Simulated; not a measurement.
# FeNi, a composed functional: a self-consistent calculation at fixed positions

Program: an electronic-structure code (development build), plane waves with its own PAW datasets. The cell is a known structure type with other elements put in, at an estimated volume. It was generated, and needn't be a real material.

## Input

Lengths are in Å, energies in eV and positions fractional. Keys for the starting density, mixing and convergence are left out.

```yaml
crystal:
  lattice:
    - [2.825892, 0.0, 0.0]
    - [0.0, 2.825892, 0.0]
    - [0.0, 0.0, 2.825892]
  atoms:
    - { symbol: Fe, position: [0.0, 0.0, 0.0], spin: 4.0 }
    - { symbol: Ni, position: [0.5, 0.5, 0.5], spin: -2.0 }
kpoints:
  mp_grid: { grid: [6, 6, 6], shift: [0, 0, 0] }
magnetization:
  spin_polarized: true
scf:
  occupations: { method: fermi_dirac }
hamiltonian:
  pseudopotentials: { kind: paw }
  xc: { exchange: pbe, correlation: pbe, exx: { coeff: 0.418 } }
basis:
  ecutwfc: 420
```

## Result

- Free energy: -10316.4414 eV per cell, -5158.2207 eV per atom (its zero depends on the PAW datasets)
- Energy extrapolated to zero smearing: -10316.4411 eV per cell
- Valence electrons: 34
- k-points at the start of the run: 20
- Spin: collinear
- Total spin moment of the cell: about 4.2 μB

Electrons near each atom are the smooth valence density's integral over a sphere (radii in Å: Fe 1.40, Ni 1.38). The spheres may overlap, only waves up to 11 Å⁻¹ are summed, and the values aren't ionic charges. The spin moments are the program's own, from other spheres that don't overlap.

| Atom | Electrons | Spin moment, μB |
|---|---|---|
| Fe 1 | 15.79 | 3.36 |
| Ni 2 | 18.03 | 1.03 |

Long-wave Fourier components of the smooth valence density, as the integral over the cell of the density times exp(-iG·r), in electrons:

| h k l | d, Å | Re | Im |
|---|---|---|---|
| 0 0 1 | 2.826 | -2.34 | 0.00 |
| 0 1 0 | 2.826 | -2.26 | 0.00 |
| 1 0 0 | 2.826 | -2.26 | 0.00 |
| 0 1 1 | 1.998 | 18.8 | 0.00 |
| 0 1 -1 | 1.998 | 18.8 | 0.00 |
| 1 0 1 | 1.998 | 18.8 | 0.00 |
| 1 0 -1 | 1.998 | 18.8 | 0.00 |
| 1 1 0 | 1.998 | 18.9 | 0.00 |
| 1 -1 0 | 1.998 | 18.8 | 0.00 |
| 1 1 1 | 1.631 | -1.83 | 0.00 |
| 1 1 -1 | 1.631 | -1.83 | 0.00 |
| 1 -1 1 | 1.631 | -1.97 | 0.00 |
| 1 -1 -1 | 1.631 | -1.97 | 0.00 |
| 0 0 2 | 1.413 | 12.7 | 0.00 |

This state isn't known to be the ground state.
